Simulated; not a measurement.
# Ta2Sr2Tl4, PBE: a self-consistent calculation at fixed positions

Program: an electronic-structure code (development build), plane waves with its own PAW datasets. The cell is a known structure type with other elements put in, then strained and with its atoms displaced. It was generated, and needn't be a real material.

## Input

Lengths are in Å, energies in eV and positions fractional. Keys for the starting density, mixing and convergence are left out.

```yaml
crystal:
  lattice:
    - [-0.0217, 4.693727, -0.069905]
    - [4.612874, -0.0217, 0.000207]
    - [2.295063, 2.51253, -11.820267]
  atoms:
    - { symbol: Ta, position: [0.761855, 0.246899, 0.49563] }
    - { symbol: Ta, position: [0.237859, 0.760506, 0.500777] }
    - { symbol: Sr, position: [0.106705, 0.096703, 0.786449] }
    - { symbol: Sr, position: [0.867352, 0.89076, 0.232491] }
    - { symbol: Tl, position: [0.330777, 0.329318, 0.345952] }
    - { symbol: Tl, position: [0.645921, 0.674983, 0.652151] }
    - { symbol: Tl, position: [0.520182, 0.031238, 0.002029] }
    - { symbol: Tl, position: [0.997552, 0.50128, 0.998589] }
kpoints:
  mp_grid: { grid: [4, 4, 2], shift: [0.5, 0.0, 0.5] }
magnetization:
  spin_polarized: false
scf:
  occupations: { method: fermi_dirac }
  lower_state_search: "off"
hamiltonian:
  pseudopotentials: { kind: paw }
  xc: pbe
basis:
  ecutwfc: 420
```

## Result

- Free energy: -72726.8639 eV per cell, -9090.8580 eV per atom (its zero depends on the PAW datasets)
- Energy extrapolated to zero smearing: -72726.7219 eV per cell
- Valence electrons: 98
- k-points at the start of the run: 16
- Spin: not polarised

Electrons near each atom are the smooth valence density's integral over a sphere (radii in Å: Ta 1.40, Sr 1.40, Tl 1.40). The spheres may overlap, only waves up to 11 Å⁻¹ are summed, and the values aren't ionic charges.

| Atom | Electrons |
|---|---|
| Ta 1 | 10.85 |
| Ta 2 | 10.85 |
| Sr 3 | 7.99 |
| Sr 4 | 7.99 |
| Tl 5 | 11.46 |
| Tl 6 | 11.44 |
| Tl 7 | 11.28 |
| Tl 8 | 11.28 |

Long-wave Fourier components of the smooth valence density, as its integral over the cell times exp(-iG·r), in electrons:

| h k l | d, Å | Re | Im |
|---|---|---|---|
| 0 0 1 | 11.781 | -11.0 | -0.60 |
| 0 0 2 | 5.891 | 20.9 | 2.06 |
| 1 0 1 | 4.628 | 2.49 | 1.24 |
| 1 0 0 | 4.576 | 0.68 | 1.40 |
| 0 1 1 | 4.527 | -0.50 | -2.13 |
| 0 1 0 | 4.527 | 2.25 | -1.28 |
| 1 0 2 | 4.082 | 12.7 | 3.39 |
| 0 1 2 | 3.978 | 12.0 | -1.53 |
| 0 1 -1 | 3.977 | 11.4 | -2.33 |
| 1 0 -1 | 3.976 | 9.51 | 1.33 |
| 0 0 3 | 3.927 | 12.1 | 0.67 |
| 1 0 3 | 3.376 | -21.6 | 1.50 |
| 1 -1 0 | 3.305 | -4.06 | 0.70 |
| 0 1 3 | 3.297 | -20.8 | -0.66 |

This state isn't known to be the ground state.
